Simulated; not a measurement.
# Bi2Sb2O8, a composed functional: a self-consistent calculation at fixed positions

Program: an electronic-structure code (development build), plane waves with its own PAW datasets. The cell is a slab in vacuum. It was generated, and needn't be a real material.

## Input

Lengths are in Å, energies in eV and positions fractional. Keys for the starting density, mixing and convergence are left out.

```yaml
crystal:
  lattice:
    - [5.560475, 0.0, 0.0]
    - [-1.553827, 6.271963, 0.0]
    - [0.0, 0.0, 20.54195672]
  atoms:
    - { symbol: Bi, position: [0.792899, 0.595722, 0.46886149] }
    - { symbol: Bi, position: [0.317289, 0.732538, 0.56657803] }
    - { symbol: Sb, position: [0.054283, 0.147992, 0.52012863] }
    - { symbol: Sb, position: [0.499296, 0.051587, 0.41378726] }
    - { symbol: O, position: [0.023812, 0.878351, 0.52009105] }
    - { symbol: O, position: [0.626017, 0.538877, 0.56010739] }
    - { symbol: O, position: [0.132798, 0.485986, 0.52185937] }
    - { symbol: O, position: [0.506537, 0.786728, 0.47523415] }
    - { symbol: O, position: [0.266888, 0.143612, 0.58621274] }
    - { symbol: O, position: [0.319509, 0.206256, 0.4572993] }
    - { symbol: O, position: [0.824958, 0.178591, 0.44458419] }
    - { symbol: O, position: [0.767519, 0.125635, 0.57290505] }
kpoints:
  mp_grid: { grid: [4, 3, 1], shift: [0.5, 0.5, 0.0] }
magnetization:
  spin_polarized: false
scf:
  occupations: { method: gaussian, width: 0.0346 }
  lower_state_search: "off"
hamiltonian:
  pseudopotentials: { kind: paw }
  xc: { exchange: pbe, correlation: vwn5 }
efield:
  axis: 3
  dipole_correction: true
basis:
  ecutwfc: 420
```

## Result

- Free energy: -42667.6817 eV per cell, -3555.6401 eV per atom (its zero depends on the PAW datasets)
- Energy extrapolated to zero smearing: -42667.6757 eV per cell
- Valence electrons: 108
- k-points at the start of the run: 6
- Spin: not polarised

Electrons near each atom are the smooth valence density's integral over a sphere (radii in Å: Bi 1.40, Sb 1.40, O 0.95). The spheres may overlap, only waves up to 11 Å⁻¹ are summed, and the values aren't ionic charges.

| Atom | Electrons |
|---|---|
| Bi 1 | 12.76 |
| Bi 2 | 12.95 |
| Sb 3 | 14.84 |
| Sb 4 | 13.67 |
| O 5 | 5.99 |
| O 6 | 5.52 |
| O 7 | 5.82 |
| O 8 | 5.73 |
| O 9 | 5.62 |
| O 10 | 5.91 |
| O 11 | 5.79 |
| O 12 | 5.51 |

Long-wave Fourier components of the smooth valence density, as its integral over the cell times exp(-iG·r), in electrons:

| h k l | d, Å | Re | Im |
|---|---|---|---|
| 0 0 1 | 20.542 | -100 | 2.43 |
| 0 0 2 | 10.271 | 79.5 | -4.61 |
| 0 0 3 | 6.847 | -51.7 | 6.13 |
| 0 1 0 | 6.272 | 13.9 | -3.89 |
| 0 1 1 | 5.999 | -15.0 | -0.94 |
| 0 1 -1 | 5.999 | -8.05 | 6.96 |
| 1 0 0 | 5.397 | -2.55 | -4.26 |
| 0 1 2 | 5.353 | 11.5 | 5.65 |
| 0 1 -2 | 5.353 | -0.63 | -7.10 |
| 1 0 1 | 5.220 | 7.10 | 9.05 |
| 1 0 -1 | 5.220 | -6.50 | -1.78 |
| 0 0 4 | 5.136 | 23.9 | -6.53 |
| 1 0 2 | 4.778 | -6.56 | -11.4 |
| 1 0 -2 | 4.778 | 17.7 | 7.29 |

This state isn't known to be the ground state.
